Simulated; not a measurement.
# TbAgY2Cl6, a composed functional: a self-consistent calculation at fixed positions

Program: an electronic-structure code (development build), plane waves with its own PAW datasets. The cell is a known structure type with other elements put in, at an estimated volume. It was generated, and needn't be a real material.

## Input

Lengths are in Å, energies in eV and positions fractional. Keys for the starting density, mixing and convergence are left out.

```yaml
crystal:
  lattice:
    - [0.0, 5.172973, 5.172973]
    - [5.172973, 0.0, 5.172973]
    - [5.172973, 5.172973, 0.0]
  atoms:
    - { symbol: Tb, position: [0.0, 0.0, 0.0] }
    - { symbol: Ag, position: [0.5, 0.5, 0.5] }
    - { symbol: "Y", position: [0.75, 0.75, 0.75] }
    - { symbol: "Y", position: [0.25, 0.25, 0.25] }
    - { symbol: Cl, position: [0.7522, 0.7522, 0.2478] }
    - { symbol: Cl, position: [0.2478, 0.2478, 0.7522] }
    - { symbol: Cl, position: [0.2478, 0.7522, 0.7522] }
    - { symbol: Cl, position: [0.7522, 0.2478, 0.2478] }
    - { symbol: Cl, position: [0.7522, 0.2478, 0.7522] }
    - { symbol: Cl, position: [0.2478, 0.7522, 0.2478] }
kpoints:
  mp_grid: { grid: [3, 3, 3], shift: [0.0, 0.0, 0.0] }
magnetization:
  spin_polarized: false
scf:
  occupations: { method: gaussian, width: 0.0177 }
  lower_state_search: standard
hamiltonian:
  pseudopotentials: { kind: paw }
  xc: { exchange: r2scan, correlation: pbe }
basis:
  ecutwfc: 500
```

## Result

- Free energy: -31784.9747 eV per cell, -3178.4975 eV per atom (its zero depends on the PAW datasets)
- Energy extrapolated to zero smearing: -31784.9729 eV per cell
- Valence electrons: 102
- k-points at the start of the run: 14 (the crystal's symmetry wasn't imposed)
- Spin: not polarised

Electrons near each atom are the smooth valence density's integral over a sphere (radii in Å: Tb 1.40, Ag 1.40, Y 1.40, Cl 1.28). The spheres may overlap, only waves up to 11 Å⁻¹ are summed, and the values aren't ionic charges.

| Atom | Electrons |
|---|---|
| Tb 1 | 17.01 |
| Ag 2 | 18.02 |
| Y 3 | 8.64 |
| Y 4 | 8.64 |
| Cl 5 | 6.29 |
| Cl 6 | 6.29 |
| Cl 7 | 6.29 |
| Cl 8 | 6.29 |
| Cl 9 | 6.29 |
| Cl 10 | 6.29 |

Long-wave Fourier components of the smooth valence density, as its integral over the cell times exp(-iG·r), in electrons:

| h k l | d, Å | Re | Im |
|---|---|---|---|
| 0 1 0 | 5.973 | -0.18 | 0.00 |
| 1 0 0 | 5.973 | -0.18 | 0.00 |
| 1 1 1 | 5.973 | -0.18 | 0.00 |
| 0 0 1 | 5.973 | -0.18 | 0.00 |
| 0 1 1 | 5.173 | 27.2 | 0.00 |
| 1 0 1 | 5.173 | 27.2 | 0.00 |
| 1 1 0 | 5.173 | 27.2 | 0.00 |
| 1 -1 0 | 3.658 | 31.1 | 0.00 |
| 1 2 1 | 3.658 | 31.1 | 0.00 |
| 2 1 1 | 3.658 | 31.1 | 0.00 |
| 0 1 -1 | 3.658 | 31.1 | 0.00 |
| 1 0 -1 | 3.658 | 31.1 | 0.00 |
| 1 1 2 | 3.658 | 31.1 | 0.00 |
| 0 2 1 | 3.119 | -1.18 | 0.00 |

This state isn't known to be the ground state.
